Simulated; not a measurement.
# Ga2Ca2N2, PBE: a self-consistent calculation at fixed positions

Program: an electronic-structure code (development build), plane waves with its own PAW datasets. The cell is disordered. It was generated, and needn't be a real material.

## Input

Lengths are in Å, energies in eV and positions fractional. Keys for the starting density, mixing and convergence are left out.

```yaml
crystal:
  lattice:
    - [5.024131, -0.14562, -1.146844]
    - [-1.009827, 5.088647, -0.137832]
    - [-0.645114, -0.656047, 4.516071]
  atoms:
    - { symbol: Ga, position: [0.462244, 0.63572, 0.547872] }
    - { symbol: Ga, position: [0.853283, 0.033572, 0.964332] }
    - { symbol: Ca, position: [0.025602, 0.544827, 0.808031] }
    - { symbol: Ca, position: [0.465343, 0.103676, 0.274688] }
    - { symbol: "N", position: [0.208172, 0.138487, 0.673832] }
    - { symbol: "N", position: [0.716887, 0.567745, 0.224034] }
kpoints:
  mp_grid: { grid: [4, 4, 4], shift: [0.0, 0.0, 0.0] }
magnetization:
  spin_polarized: false
scf:
  occupations: { method: fermi_dirac, width: 0.0105 }
  lower_state_search: "off"
hamiltonian:
  pseudopotentials: { kind: paw }
  xc: pbe
basis:
  ecutwfc: 420
```

## Result

- Free energy: -11964.2954 eV per cell, -1994.0492 eV per atom (its zero depends on the PAW datasets)
- Energy extrapolated to zero smearing: -11964.2949 eV per cell
- Valence electrons: 56
- k-points at the start of the run: 36
- Spin: not polarised

Electrons near each atom are the smooth valence density's integral over a sphere (radii in Å: Ga 1.40, Ca 1.40, N 1.02). The spheres may overlap, only waves up to 11 Å⁻¹ are summed, and the values aren't ionic charges.

| Atom | Electrons |
|---|---|
| Ga 1 | 11.93 |
| Ga 2 | 11.85 |
| Ca 3 | 8.50 |
| Ca 4 | 8.53 |
| N 5 | 4.40 |
| N 6 | 4.42 |

Long-wave Fourier components of the smooth valence density, as its integral over the cell times exp(-iG·r), in electrons:

| h k l | d, Å | Re | Im |
|---|---|---|---|
| 0 1 0 | 4.934 | 1.08 | 1.92 |
| 1 0 0 | 4.635 | -3.68 | 3.33 |
| 0 0 1 | 4.199 | 0.31 | 4.65 |
| 1 0 -1 | 3.985 | 12.4 | -0.35 |
| 1 -1 0 | 3.980 | 4.16 | 7.35 |
| 0 1 -1 | 3.642 | 14.0 | -1.54 |
| 1 -1 -1 | 3.132 | 6.75 | -0.23 |
| 1 1 -1 | 3.069 | -0.13 | 9.20 |
| 1 1 0 | 2.986 | 1.33 | -0.65 |
| 0 1 1 | 2.884 | 7.26 | -9.95 |
| 1 -1 1 | 2.695 | -11.0 | 2.06 |
| 1 0 1 | 2.639 | 19.0 | 19.6 |
| 1 -2 0 | 2.486 | 8.98 | -0.05 |
| 2 0 -1 | 2.482 | -8.02 | 1.70 |

This state isn't known to be the ground state.
